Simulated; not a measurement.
# NiS2, a composed functional: a self-consistent calculation at fixed positions

Program: an electronic-structure code (development build), plane waves with its own PAW datasets. The cell is a known structure type with other elements put in, at an estimated volume. It was generated, and needn't be a real material.

## Input

Lengths are in Å, energies in eV and positions fractional. Keys for the starting density, mixing and convergence are left out.

```yaml
crystal:
  lattice:
    - [3.35785, 0.0, 0.0]
    - [-1.678925, 2.907985, 0.0]
    - [0.0, 0.0, 5.625412]
  atoms:
    - { symbol: Ni, position: [0.0, 0.0, 0.0], spin: 2.0 }
    - { symbol: S, position: [0.3333, 0.6667, 0.25], spin: 0.0 }
    - { symbol: S, position: [0.6667, 0.3333, 0.75], spin: 0.0 }
kpoints:
  mp_grid: { grid: [6, 6, 3], shift: [0, 0, 0] }
magnetization:
  spin_polarized: true
scf:
  occupations: { method: fermi_dirac, width: 0.0126 }
hamiltonian:
  pseudopotentials: { kind: paw }
  xc:
    exchange: hjs_pbesol
    correlation: pbesol
    exx: { coeff: 0.323, omega: 0.285 }
basis:
  ecutwfc: 420
```

## Result

- Free energy: -7599.6781 eV per cell, -2533.2260 eV per atom (its zero depends on the PAW datasets)
- Energy extrapolated to zero smearing: -7599.6778 eV per cell
- Valence electrons: 30
- k-points at the start of the run: 34
- Spin: collinear
- Total spin moment of the cell: about 0.0 μB

Electrons near each atom are the smooth valence density's integral over a sphere (radii in Å: Ni 1.38, S 1.32). The spheres may overlap, only waves up to 11 Å⁻¹ are summed, and the values aren't ionic charges. The spin moments are the program's own, from other spheres that don't overlap.

| Atom | Electrons | Spin moment, μB |
|---|---|---|
| Ni 1 | 17.61 | 1.20 |
| S 2 | 5.12 | -0.45 |
| S 3 | 5.12 | -0.45 |

Long-wave Fourier components of the smooth valence density, as the integral over the cell of the density times exp(-iG·r), in electrons:

| h k l | d, Å | Re | Im |
|---|---|---|---|
| 0 0 1 | 5.625 | 16.3 | 0.00 |
| 0 1 0 | 2.908 | 10.9 | 0.00 |
| 1 0 0 | 2.908 | 10.9 | 0.00 |
| 1 -1 0 | 2.908 | 10.9 | 0.00 |
| 0 0 2 | 2.813 | 8.62 | 0.00 |
| 0 1 1 | 2.583 | 15.7 | 0.00 |
| 0 1 -1 | 2.583 | 9.21 | 0.00 |
| 1 0 1 | 2.583 | 9.21 | 0.00 |
| 1 0 -1 | 2.583 | 15.7 | 0.00 |
| 1 -1 1 | 2.583 | 15.7 | 0.00 |
| 1 -1 -1 | 2.583 | 9.21 | 0.00 |
| 0 1 2 | 2.022 | 11.3 | 0.00 |
| 0 1 -2 | 2.022 | 11.3 | 0.00 |
| 1 0 2 | 2.022 | 11.3 | 0.00 |

This state isn't known to be the ground state.
